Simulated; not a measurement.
# Rb2Ga2I6, a composed functional: a self-consistent calculation at fixed positions

Program: an electronic-structure code (development build), plane waves with its own PAW datasets. The cell is a slab in vacuum. It was generated, and needn't be a real material.

## Input

Lengths are in Å, energies in eV and positions fractional. Keys for the starting density, mixing and convergence are left out.

```yaml
crystal:
  lattice:
    - [7.772428, 0.0, 0.0]
    - [-0.133353, -6.771137, 0.0]
    - [0.0, 0.0, 16.477284]
  atoms:
    - { symbol: Rb, position: [0.253319, 0.747035, 0.070309] }
    - { symbol: Rb, position: [0.236814, 0.246629, 0.366387] }
    - { symbol: Ga, position: [0.741645, 0.003861, 0.226507] }
    - { symbol: Ga, position: [0.75889, 0.502393, 0.220068] }
    - { symbol: I, position: [0.743334, 0.23961, 0.357284] }
    - { symbol: I, position: [0.503965, 0.731539, 0.288806] }
    - { symbol: I, position: [0.50902, 0.25714, 0.156191] }
    - { symbol: I, position: [0.745631, 0.745961, 0.077685] }
    - { symbol: I, position: [0.984065, 0.234402, 0.15367] }
    - { symbol: I, position: [0.967739, 0.740439, 0.291741] }
kpoints:
  mp_grid: { grid: [3, 3, 1], shift: [0.0, 0.0, 0.0] }
magnetization:
  spin_polarized: false
scf:
  occupations: { method: fermi_dirac }
  lower_state_search: "off"
hamiltonian:
  pseudopotentials: { kind: paw }
  xc: { exchange: { slater: 0.47, pbe: 0.53 }, correlation: lda }
basis:
  ecutwfc: 420
```

## Result

- Free energy: -58854.0550 eV per cell, -5885.4055 eV per atom (its zero depends on the PAW datasets)
- Energy extrapolated to zero smearing: -58854.0348 eV per cell
- Valence electrons: 146
- k-points at the start of the run: 5
- Spin: not polarised

Electrons near each atom are the smooth valence density's integral over a sphere (radii in Å: Rb 1.40, Ga 1.40, I 1.40). The spheres may overlap, only waves up to 11 Å⁻¹ are summed, and the values aren't ionic charges.

| Atom | Electrons |
|---|---|
| Rb 1 | 7.41 |
| Rb 2 | 7.42 |
| Ga 3 | 12.01 |
| Ga 4 | 12.03 |
| I 5 | 15.16 |
| I 6 | 15.15 |
| I 7 | 15.16 |
| I 8 | 15.12 |
| I 9 | 15.16 |
| I 10 | 15.20 |

Long-wave Fourier components of the smooth valence density, as its integral over the cell times exp(-iG·r), in electrons:

| h k l | d, Å | Re | Im |
|---|---|---|---|
| 0 0 1 | 16.477 | 21.1 | -116 |
| 0 0 2 | 8.239 | -52.7 | -18.1 |
| 1 0 0 | 7.771 | -1.00 | 46.3 |
| 1 0 1 | 7.029 | 38.6 | 7.52 |
| 1 0 -1 | 7.029 | -39.6 | 5.79 |
| 0 1 0 | 6.771 | -1.24 | -0.11 |
| 0 1 1 | 6.263 | -3.33 | 10.5 |
| 0 1 -1 | 6.263 | 2.29 | 8.18 |
| 1 0 2 | 5.653 | 7.93 | -22.9 |
| 1 0 -2 | 5.653 | -6.52 | -24.0 |
| 0 0 3 | 5.492 | 2.48 | 3.16 |
| 0 1 2 | 5.231 | -1.62 | 2.16 |
| 0 1 -2 | 5.231 | 3.88 | 1.41 |
| 1 -1 0 | 5.156 | 2.47 | 1.04 |

This state isn't known to be the ground state.
